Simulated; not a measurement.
# Ge3Pd3Mn3, r2SCAN: a self-consistent calculation at fixed positions

Program: an electronic-structure code (development build), plane waves with its own PAW datasets. The cell is strained, with displaced atoms. It was generated, and needn't be a real material.

## Input

Lengths are in Å, energies in eV and positions fractional. Keys for the starting density, mixing and convergence are left out.

```yaml
crystal:
  lattice:
    - [3.544528, 6.00419, -0.07517]
    - [-3.379122, 5.908693, -0.101515]
    - [0.014195, -0.054961, 3.686366]
  atoms:
    - { symbol: Ge, position: [0.337749, 0.360273, 0.059607] }
    - { symbol: Ge, position: [0.687329, 0.649218, 0.035009] }
    - { symbol: Ge, position: [0.013562, 0.009859, 0.51521] }
    - { symbol: Pd, position: [0.257911, 0.706882, 0.033678] }
    - { symbol: Pd, position: [0.706503, 0.030841, 0.027697] }
    - { symbol: Pd, position: [0.013869, 0.245537, 0.032244] }
    - { symbol: Mn, position: [0.603592, 0.388311, 0.558426] }
    - { symbol: Mn, position: [0.418989, 0.020178, 0.49327] }
    - { symbol: Mn, position: [0.989037, 0.612747, 0.473608] }
kpoints:
  mp_grid: { grid: [3, 3, 5], shift: [0.5, 0.5, 0.0] }
magnetization:
  spin_polarized: false
scf:
  occupations: { method: fermi_dirac }
  lower_state_search: "off"
hamiltonian:
  pseudopotentials: { kind: paw }
  xc: r2scan
basis:
  ecutwfc: 500
```

## Result

- Free energy: -45572.1112 eV per cell, -5063.5679 eV per atom (its zero depends on the PAW datasets)
- Energy extrapolated to zero smearing: -45571.8320 eV per cell
- Valence electrons: 141
- k-points at the start of the run: 23
- Spin: not polarised

Electrons near each atom are the smooth valence density's integral over a sphere (radii in Å: Ge 1.40, Pd 1.40, Mn 1.40). The spheres may overlap, only waves up to 11 Å⁻¹ are summed, and the values aren't ionic charges.

| Atom | Electrons |
|---|---|
| Ge 1 | 13.43 |
| Ge 2 | 12.93 |
| Ge 3 | 13.10 |
| Pd 4 | 17.50 |
| Pd 5 | 17.34 |
| Pd 6 | 17.39 |
| Mn 7 | 14.14 |
| Mn 8 | 14.03 |
| Mn 9 | 14.11 |

Long-wave Fourier components of the smooth valence density, as its integral over the cell times exp(-iG·r), in electrons:

| h k l | d, Å | Re | Im |
|---|---|---|---|
| 1 0 0 | 6.058 | 2.88 | 0.41 |
| 1 1 0 | 5.953 | 5.41 | 6.54 |
| 0 1 0 | 5.913 | 1.78 | -5.62 |
| 0 0 1 | 3.685 | 15.3 | -11.4 |
| 2 1 0 | 3.485 | 7.14 | -15.2 |
| 1 -1 0 | 3.461 | -0.40 | 1.62 |
| 1 2 0 | 3.402 | -3.87 | -1.90 |
| 1 1 -1 | 3.176 | -2.12 | -5.10 |
| 1 0 -1 | 3.159 | 0.53 | 1.47 |
| 0 1 -1 | 3.159 | -9.86 | -1.58 |
| 1 0 1 | 3.137 | -7.87 | -3.56 |
| 0 1 1 | 3.097 | -5.40 | 0.58 |
| 1 1 1 | 3.092 | 3.12 | 8.44 |
| 2 0 0 | 3.029 | 6.74 | -6.59 |

This state isn't known to be the ground state.
